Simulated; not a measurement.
# SiCs2F6, PBE: a self-consistent calculation at fixed positions

Program: an electronic-structure code (development build), plane waves with its own PAW datasets. The cell is a known structure type with other elements put in, at an estimated volume. It was generated, and needn't be a real material.

## Input

Lengths are in Å, energies in eV and positions fractional. Keys for the starting density, mixing and convergence are left out.

```yaml
crystal:
  lattice:
    - [0.0, 4.4941, 4.4941]
    - [4.4941, 0.0, 4.4941]
    - [4.4941, 4.4941, 0.0]
  atoms:
    - { symbol: Si, position: [0.0, 0.0, 0.0] }
    - { symbol: Cs, position: [0.25, 0.25, 0.25] }
    - { symbol: Cs, position: [0.75, 0.75, 0.75] }
    - { symbol: F, position: [0.8, 0.2, 0.2] }
    - { symbol: F, position: [0.2, 0.8, 0.2] }
    - { symbol: F, position: [0.2, 0.8, 0.8] }
    - { symbol: F, position: [0.8, 0.2, 0.8] }
    - { symbol: F, position: [0.2, 0.2, 0.8] }
    - { symbol: F, position: [0.8, 0.8, 0.2] }
kpoints:
  mp_grid: { grid: [4, 4, 4], shift: [0.0, 0.0, 0.0] }
magnetization:
  spin_polarized: false
scf:
  occupations: { method: fermi_dirac }
  lower_state_search: "off"
hamiltonian:
  pseudopotentials: { kind: paw }
  xc: pbe
basis:
  ecutwfc: 420
```

## Result

- Free energy: -16838.9100 eV per cell, -1870.9900 eV per atom (its zero depends on the PAW datasets)
- Energy extrapolated to zero smearing: -16838.9100 eV per cell
- Valence electrons: 64
- k-points at the start of the run: 8
- Spin: not polarised

Electrons near each atom are the smooth valence density's integral over a sphere (radii in Å: Si 1.40, Cs 1.40, F 0.96). The spheres may overlap, only waves up to 11 Å⁻¹ are summed, and the values aren't ionic charges.

| Atom | Electrons |
|---|---|
| Si 1 | 5.74 |
| Cs 2 | 6.69 |
| Cs 3 | 6.69 |
| F 4 | 6.73 |
| F 5 | 6.73 |
| F 6 | 6.73 |
| F 7 | 6.73 |
| F 8 | 6.73 |
| F 9 | 6.73 |

Long-wave Fourier components of the smooth valence density, as its integral over the cell times exp(-iG·r), in electrons:

| h k l | d, Å | Re | Im |
|---|---|---|---|
| 0 0 1 | 5.189 | 14.3 | 0.00 |
| 0 1 0 | 5.189 | 14.3 | 0.00 |
| 1 0 0 | 5.189 | 14.3 | 0.00 |
| 1 1 1 | 5.189 | 14.3 | 0.00 |
| 0 1 1 | 4.494 | 6.44 | 0.00 |
| 1 0 1 | 4.494 | 6.44 | 0.00 |
| 1 1 0 | 4.494 | 6.44 | 0.00 |
| 1 2 1 | 3.178 | 0.67 | 0.00 |
| 2 1 1 | 3.178 | 0.67 | 0.00 |
| 0 1 -1 | 3.178 | 0.67 | 0.00 |
| 1 0 -1 | 3.178 | 0.67 | 0.00 |
| 1 1 2 | 3.178 | 0.67 | 0.00 |
| 1 -1 0 | 3.178 | 0.67 | 0.00 |
| 0 1 2 | 2.710 | -1.43 | 0.00 |

This state isn't known to be the ground state.
